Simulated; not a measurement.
# Ni2TiGa, ωPBEh: a self-consistent calculation at fixed positions

Program: an electronic-structure code (development build), plane waves with its own PAW datasets. The cell matches entry 1522461 of the Crystallography Open Database, at 1.032 times its volume per atom.

## Input

Lengths are in Å, energies in eV and positions fractional. Keys for the starting density, mixing and convergence are left out.

```yaml
crystal:
  lattice:
    - [0.0, 2.970912, 2.970912]
    - [2.970912, 0.0, 2.970912]
    - [2.970912, 2.970912, 0.0]
  atoms:
    - { symbol: Ni, position: [0.25, 0.25, 0.25] }
    - { symbol: Ni, position: [0.75, 0.75, 0.75] }
    - { symbol: Ti, position: [0.5, 0.5, 0.5] }
    - { symbol: Ga, position: [0.0, 0.0, 0.0] }
kpoints:
  mp_grid: { grid: [3, 3, 3], shift: [0, 0, 0] }
magnetization:
  spin_polarized: false
scf:
  occupations: { method: gaussian, width: 0.0172 }
hamiltonian:
  pseudopotentials: { kind: paw }
  xc: wpbeh
basis:
  ecutwfc: 420
```

## Result

The hybrid ran on the mesh above. Its free energy and density were then corrected to a 5×5×5 mesh, by adding the change that a PBE run showed between the two meshes.

- Free energy: -17961.7658 eV per cell, -4490.4414 eV per atom (its zero depends on the PAW datasets)
- Valence electrons: 61
- k-points at the start of the run: 4
- Spin: not polarised

Electrons near each atom are the smooth valence density's integral over a sphere (radii in Å: Ni 1.38, Ti 1.40, Ga 1.40). The spheres may overlap, only waves up to 11 Å⁻¹ are summed, and the values aren't ionic charges.

| Atom | Electrons |
|---|---|
| Ni 1 | 17.98 |
| Ni 2 | 17.98 |
| Ti 3 | 10.96 |
| Ga 4 | 12.45 |

Long-wave Fourier components of the smooth valence density, as its integral over the cell times exp(-iG·r), in electrons:

| h k l | d, Å | Re | Im |
|---|---|---|---|
| 0 0 1 | 3.430 | 1.78 | 0.00 |
| 0 1 0 | 3.430 | 1.78 | 0.00 |
| 1 0 0 | 3.430 | 1.78 | 0.00 |
| 1 1 1 | 3.430 | 1.78 | 0.00 |
| 0 1 1 | 2.971 | -11.1 | 0.00 |
| 1 0 1 | 2.971 | -11.1 | 0.00 |
| 1 1 0 | 2.971 | -11.1 | 0.00 |
| 0 1 -1 | 2.101 | 34.1 | 0.00 |
| 1 0 -1 | 2.101 | 34.1 | 0.00 |
| 1 1 2 | 2.101 | 34.1 | 0.00 |
| 1 2 1 | 2.101 | 34.1 | 0.00 |
| 1 -1 0 | 2.101 | 34.1 | 0.00 |
| 2 1 1 | 2.101 | 34.1 | 0.00 |
| 1 1 -1 | 1.792 | 2.28 | 0.00 |

This state isn't known to be the ground state.
